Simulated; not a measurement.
# EuCr2Al2, r2SCAN: a self-consistent calculation at fixed positions

Program: an electronic-structure code (development build), plane waves with its own PAW datasets. The cell is a known structure type with other elements put in, then strained and with its atoms displaced. It was generated, and needn't be a real material.

## Input

Lengths are in Å, energies in eV and positions fractional. Keys for the starting density, mixing and convergence are left out.

```yaml
crystal:
  lattice:
    - [2.031309, 3.477287, -0.023877]
    - [-1.976831, 3.445834, 0.036294]
    - [-0.104521, 0.012454, 6.838613]
  atoms:
    - { symbol: Eu, position: [0.01687, 0.957829, 0.004485] }
    - { symbol: Cr, position: [0.356096, 0.335547, 0.251775] }
    - { symbol: Cr, position: [0.625389, 0.669206, 0.74481] }
    - { symbol: Al, position: [0.304308, 0.357037, 0.63839] }
    - { symbol: Al, position: [0.667439, 0.655426, 0.345626] }
kpoints:
  mp_grid: { grid: [5, 5, 3], shift: [0.0, 0.0, 0.5] }
magnetization:
  spin_polarized: false
scf:
  occupations: { method: methfessel_paxton, width: 0.0597 }
hamiltonian:
  pseudopotentials: { kind: paw }
  xc: r2scan
basis:
  ecutwfc: 500
```

## Result

- Free energy: -16613.0200 eV per cell, -3322.6040 eV per atom (its zero depends on the PAW datasets)
- Energy extrapolated to zero smearing: -16613.0200 eV per cell
- Valence electrons: 51
- k-points at the start of the run: 38
- Spin: not polarised

Electrons near each atom are the smooth valence density's integral over a sphere (radii in Å: Eu 1.40, Cr 1.40, Al 1.40). The spheres may overlap, only waves up to 11 Å⁻¹ are summed, and the values aren't ionic charges.

| Atom | Electrons |
|---|---|
| Eu 1 | 14.94 |
| Cr 2 | 13.54 |
| Cr 3 | 13.43 |
| Al 4 | 2.35 |
| Al 5 | 2.40 |

Long-wave Fourier components of the smooth valence density, as its integral over the cell times exp(-iG·r), in electrons:

| h k l | d, Å | Re | Im |
|---|---|---|---|
| 0 0 1 | 6.836 | 11.6 | -0.57 |
| 1 0 0 | 3.491 | -3.54 | -2.03 |
| 1 1 0 | 3.461 | 3.42 | 1.41 |
| 0 1 0 | 3.444 | -0.81 | 3.02 |
| 0 0 2 | 3.418 | -10.2 | -1.09 |
| 1 0 -1 | 3.141 | 24.0 | -0.12 |
| 0 1 1 | 3.111 | -5.60 | 2.41 |
| 1 1 1 | 3.093 | 27.5 | 2.22 |
| 1 1 -1 | 3.083 | -7.18 | 1.23 |
| 1 0 1 | 3.079 | -3.12 | -2.10 |
| 0 1 -1 | 3.042 | 25.5 | 2.42 |
| 1 0 -2 | 2.473 | 18.3 | 0.01 |
| 0 1 2 | 2.461 | 16.3 | 1.65 |
| 1 1 2 | 2.437 | 12.2 | 1.08 |

This state isn't known to be the ground state.
